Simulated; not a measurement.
# NbC, HSE06: a self-consistent calculation at fixed positions

Program: an electronic-structure code (development build), plane waves with its own PAW datasets. The cell matches entry 9008682 of the Crystallography Open Database, at 1.008 times its volume per atom.

## Input

Lengths are in Å, energies in eV and positions fractional. Keys for the starting density, mixing and convergence are left out.

```yaml
crystal:
  lattice:
    - [0.0, 2.24018431, 2.24018431]
    - [2.24018431, 0.0, 2.24018431]
    - [2.24018431, 2.24018431, 0.0]
  atoms:
    - { symbol: Nb, position: [0.0, 0.0, 0.0] }
    - { symbol: C, position: [0.5, 0.5, 0.5] }
kpoints:
  mp_grid: { grid: [4, 4, 4], shift: [0, 0, 0] }
magnetization:
  spin_polarized: false
scf:
  occupations: { method: fermi_dirac }
hamiltonian:
  pseudopotentials: { kind: paw }
  xc: hse06
basis:
  ecutwfc: 420
```

## Result

The hybrid ran on the mesh above. Its free energy and density were then corrected to a 7×7×7 mesh, by adding the change that a PBE run showed between the two meshes.

- Free energy: -4806.5103 eV per cell, -2403.2552 eV per atom (its zero depends on the PAW datasets)
- Valence electrons: 17
- k-points at the start of the run: 8
- Spin: not polarised

Electrons near each atom are the smooth valence density's integral over a sphere (radii in Å: Nb 1.40, C 1.06). The spheres may overlap, only waves up to 11 Å⁻¹ are summed, and the values aren't ionic charges.

| Atom | Electrons |
|---|---|
| Nb 1 | 11.63 |
| C 2 | 4.01 |

Long-wave Fourier components of the smooth valence density, as its integral over the cell times exp(-iG·r), in electrons:

| h k l | d, Å | Re | Im |
|---|---|---|---|
| 0 0 1 | 2.587 | 3.58 | 0.00 |
| 0 1 0 | 2.587 | 3.58 | 0.00 |
| 1 0 0 | 2.587 | 3.58 | 0.00 |
| 1 1 1 | 2.587 | 3.58 | 0.00 |
| 0 1 1 | 2.240 | 6.06 | 0.00 |
| 1 0 1 | 2.240 | 6.06 | 0.00 |
| 1 1 0 | 2.240 | 6.06 | 0.00 |
| 0 1 -1 | 1.584 | 2.66 | 0.00 |
| 1 0 -1 | 1.584 | 2.66 | 0.00 |
| 1 1 2 | 1.584 | 2.66 | 0.00 |
| 1 -1 0 | 1.584 | 2.66 | 0.00 |
| 1 2 1 | 1.584 | 2.66 | 0.00 |
| 2 1 1 | 1.584 | 2.66 | 0.00 |
| 0 1 2 | 1.351 | 1.00 | 0.00 |

This state isn't known to be the ground state.
